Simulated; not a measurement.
# Mn2F2Br2, HSE06: a self-consistent calculation at fixed positions

Program: an electronic-structure code (development build), plane waves with its own PAW datasets. The cell is a known structure type with other elements put in, at an estimated volume. It was generated, and needn't be a real material.

## Input

Lengths are in Å, energies in eV and positions fractional. Keys for the starting density, mixing and convergence are left out.

```yaml
crystal:
  lattice:
    - [3.785949, 0.0, 0.0]
    - [0.0, 3.486032, 0.0]
    - [0.0, 0.0, 8.526633]
  atoms:
    - { symbol: Mn, position: [0.25, 0.75, 0.1108], spin: 4.5 }
    - { symbol: Mn, position: [0.75, 0.25, 0.8892], spin: 4.5 }
    - { symbol: F, position: [0.25, 0.25, 0.945] }
    - { symbol: F, position: [0.75, 0.75, 0.055] }
    - { symbol: Br, position: [0.25, 0.25, 0.328] }
    - { symbol: Br, position: [0.75, 0.75, 0.672] }
kpoints:
  mp_grid: { grid: [3, 3, 1], shift: [0, 0, 0] }
magnetization:
  spin_polarized: true
scf:
  occupations: { method: cold, width: 0.0619 }
hamiltonian:
  pseudopotentials: { kind: paw }
  xc: hse06
basis:
  ecutwfc: 420
```

## Result

The hybrid ran on the mesh above. Its free energy and density were then corrected to a 5×5×2 mesh, by adding the change that a PBE run showed between the two meshes.

- Free energy: -14987.6026 eV per cell, -2497.9338 eV per atom (its zero depends on the PAW datasets)
- Valence electrons: 58
- k-points at the start of the run: 4
- Spin: collinear
- Total spin moment of the cell: about 10.0 μB

Electrons near each atom are the smooth valence density's integral over a sphere (radii in Å: Mn 1.40, F 0.96, Br 1.40). The spheres may overlap, only waves up to 11 Å⁻¹ are summed, and the values aren't ionic charges. The spin moments are the program's own, from other spheres that don't overlap.

| Atom | Electrons | Spin moment, μB |
|---|---|---|
| Mn 1 | 14.37 | 4.01 |
| Mn 2 | 14.37 | 4.01 |
| F 3 | 6.85 | 0.12 |
| F 4 | 6.85 | 0.12 |
| Br 5 | 6.17 | 0.09 |
| Br 6 | 6.17 | 0.09 |

Long-wave Fourier components of the smooth valence density, as its integral over the cell times exp(-iG·r), in electrons:

| h k l | d, Å | Re | Im |
|---|---|---|---|
| 0 0 1 | 8.527 | 28.3 | 0.00 |
| 0 0 2 | 4.263 | 8.48 | 0.00 |
| 1 0 1 | 3.460 | -16.8 | 0.00 |
| 1 0 -1 | 3.460 | 16.8 | 0.00 |
| 0 1 1 | 3.227 | 11.8 | 0.00 |
| 0 1 -1 | 3.227 | -11.8 | 0.00 |
| 0 0 3 | 2.842 | 0.60 | 0.00 |
| 1 0 2 | 2.831 | -8.85 | 0.00 |
| 1 0 -2 | 2.831 | 8.85 | 0.00 |
| 0 1 2 | 2.699 | 29.4 | 0.00 |
| 0 1 -2 | 2.699 | -29.4 | 0.00 |
| 1 1 0 | 2.564 | 4.75 | 0.00 |
| 1 -1 0 | 2.564 | -4.75 | 0.00 |
| 1 1 1 | 2.456 | 6.43 | 0.00 |

This state isn't known to be the ground state.
